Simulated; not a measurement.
# F6YCs2Na, a composed functional: a self-consistent calculation at fixed positions

Program: an electronic-structure code (development build), plane waves with its own PAW datasets. The cell is a known structure type with other elements put in, at an estimated volume, with no exact symmetry. It was generated, and needn't be a real material.

## Input

Lengths are in Å, energies in eV and positions fractional. Keys for the starting density, mixing and convergence are left out.

```yaml
crystal:
  lattice:
    - [-0.04172904, 4.52811893, 4.52976166]
    - [4.48987957, -0.00411034, 4.49214296]
    - [4.43773654, 4.43835719, 0.04803269]
  atoms:
    - { symbol: F, position: [0.736374, 0.262372, 0.286392] }
    - { symbol: F, position: [0.273548, 0.745098, 0.219387] }
    - { symbol: F, position: [0.250453, 0.741235, 0.792018] }
    - { symbol: F, position: [0.746001, 0.251952, 0.749303] }
    - { symbol: F, position: [0.243786, 0.23403, 0.72692] }
    - { symbol: F, position: [0.784855, 0.723239, 0.264681] }
    - { symbol: "Y", position: [0.016052, 0.997137, 0.999717] }
    - { symbol: Cs, position: [0.230044, 0.257481, 0.216995] }
    - { symbol: Cs, position: [0.762171, 0.763917, 0.741928] }
    - { symbol: Na, position: [0.477346, 0.494095, 0.458821] }
kpoints:
  mp_grid: { grid: [4, 4, 4], shift: [0.5, 0.5, 0.5] }
magnetization:
  spin_polarized: false
scf:
  occupations: { method: cold, width: 0.0142 }
  lower_state_search: "off"
hamiltonian:
  pseudopotentials: { kind: paw }
  xc:
    exchange: { pbe: { weight: 1.0, kappa: 0.949, mu: 0.182 } }
    correlation: pbe
basis:
  ecutwfc: 420
```

## Result

- Free energy: -21428.7274 eV per cell, -2142.8727 eV per atom (its zero depends on the PAW datasets)
- Energy extrapolated to zero smearing: -21428.7274 eV per cell
- Valence electrons: 80
- k-points at the start of the run: 32
- Spin: not polarised

Electrons near each atom are the smooth valence density's integral over a sphere (radii in Å: F 0.96, Y 1.40, Cs 1.40, Na 1.40). The spheres may overlap, only waves up to 11 Å⁻¹ are summed, and the values aren't ionic charges.

| Atom | Electrons |
|---|---|
| F 1 | 6.72 |
| F 2 | 6.74 |
| F 3 | 6.72 |
| F 4 | 6.68 |
| F 5 | 6.73 |
| F 6 | 6.69 |
| Y 7 | 9.05 |
| Cs 8 | 6.72 |
| Cs 9 | 6.71 |
| Na 10 | 8.91 |

Long-wave Fourier components of the smooth valence density, as its integral over the cell times exp(-iG·r), in electrons:

| h k l | d, Å | Re | Im |
|---|---|---|---|
| 1 0 0 | 5.244 | 1.37 | -1.88 |
| 0 1 0 | 5.186 | -1.25 | -0.26 |
| 1 1 1 | 5.180 | 1.60 | -3.87 |
| 0 0 1 | 5.106 | 1.15 | -1.87 |
| 1 1 0 | 4.486 | 17.2 | 0.34 |
| 1 0 1 | 4.484 | 16.1 | -3.27 |
| 0 1 1 | 4.484 | 17.0 | 8.43 |
| 1 -1 0 | 3.204 | 7.40 | -1.70 |
| 2 1 1 | 3.202 | 6.76 | 1.83 |
| 1 2 1 | 3.176 | 7.45 | 3.86 |
| 1 0 -1 | 3.167 | 7.77 | -5.80 |
| 0 1 -1 | 3.142 | 7.15 | -0.23 |
| 1 1 2 | 3.138 | 6.23 | 9.79 |
| 2 0 1 | 2.733 | 1.38 | -4.91 |

This state isn't known to be the ground state.
